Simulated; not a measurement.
# Os2P4, a composed functional: a self-consistent calculation at fixed positions

Program: an electronic-structure code (development build), plane waves with its own PAW datasets. The cell matches entry 4340965 of the Crystallography Open Database, at 1.037 times its volume per atom.

## Input

Lengths are in Å, energies in eV and positions fractional. Keys for the starting density, mixing and convergence are left out.

```yaml
crystal:
  lattice:
    - [5.145937, 0.0, 0.0]
    - [0.0, 5.944907, 0.0]
    - [0.0, 0.0, 2.939306]
  atoms:
    - { symbol: Os, position: [0.0, 0.0, 0.0] }
    - { symbol: Os, position: [0.5, 0.5, 0.5] }
    - { symbol: P, position: [0.1614, 0.3725, 0.0] }
    - { symbol: P, position: [0.8386, 0.6275, 0.0] }
    - { symbol: P, position: [0.6614, 0.1275, 0.5] }
    - { symbol: P, position: [0.3386, 0.8725, 0.5] }
kpoints:
  mp_grid: { grid: [3, 2, 4], shift: [0, 0, 0] }
magnetization:
  spin_polarized: false
scf:
  occupations: { method: fermi_dirac, width: 0.0527 }
hamiltonian:
  pseudopotentials: { kind: paw }
  xc:
    exchange: pbe
    correlation: pbe
    exx: [{ coeff: 0.162, omega: 1.151 }, { coeff: 0.062 }]
basis:
  ecutwfc: 420
```

## Result

The hybrid ran on the mesh above. Its free energy and density were then corrected to a 4×3×6 mesh, by adding the change that a PBE run showed between the two meshes.

- Free energy: -25796.6880 eV per cell, -4299.4480 eV per atom (its zero depends on the PAW datasets)
- Valence electrons: 52
- k-points at the start of the run: 12
- Spin: not polarised

Electrons near each atom are the smooth valence density's integral over a sphere (radii in Å: Os 1.40, P 1.39). The spheres may overlap, only waves up to 11 Å⁻¹ are summed, and the values aren't ionic charges.

| Atom | Electrons |
|---|---|
| Os 1 | 15.28 |
| Os 2 | 15.28 |
| P 3 | 4.99 |
| P 4 | 4.99 |
| P 5 | 4.99 |
| P 6 | 4.99 |

Long-wave Fourier components of the smooth valence density, as its integral over the cell times exp(-iG·r), in electrons:

| h k l | d, Å | Re | Im |
|---|---|---|---|
| 1 1 0 | 3.891 | 18.6 | 0.00 |
| 1 -1 0 | 3.891 | 18.6 | 0.00 |
| 0 2 0 | 2.973 | 17.6 | 0.00 |
| 0 1 1 | 2.635 | 12.2 | 0.00 |
| 0 1 -1 | 2.635 | 12.2 | 0.00 |
| 1 2 0 | 2.574 | 3.74 | 0.00 |
| 1 -2 0 | 2.574 | -3.74 | 0.00 |
| 2 0 0 | 2.573 | 13.0 | 0.00 |
| 1 0 1 | 2.552 | 17.6 | 0.00 |
| 1 0 -1 | 2.552 | 17.6 | 0.00 |
| 2 1 0 | 2.361 | -2.21 | 0.00 |
| 2 -1 0 | 2.361 | 2.21 | 0.00 |
| 1 1 1 | 2.345 | -2.00 | 0.00 |
| 1 1 -1 | 2.345 | -2.00 | 0.00 |

This state isn't known to be the ground state.
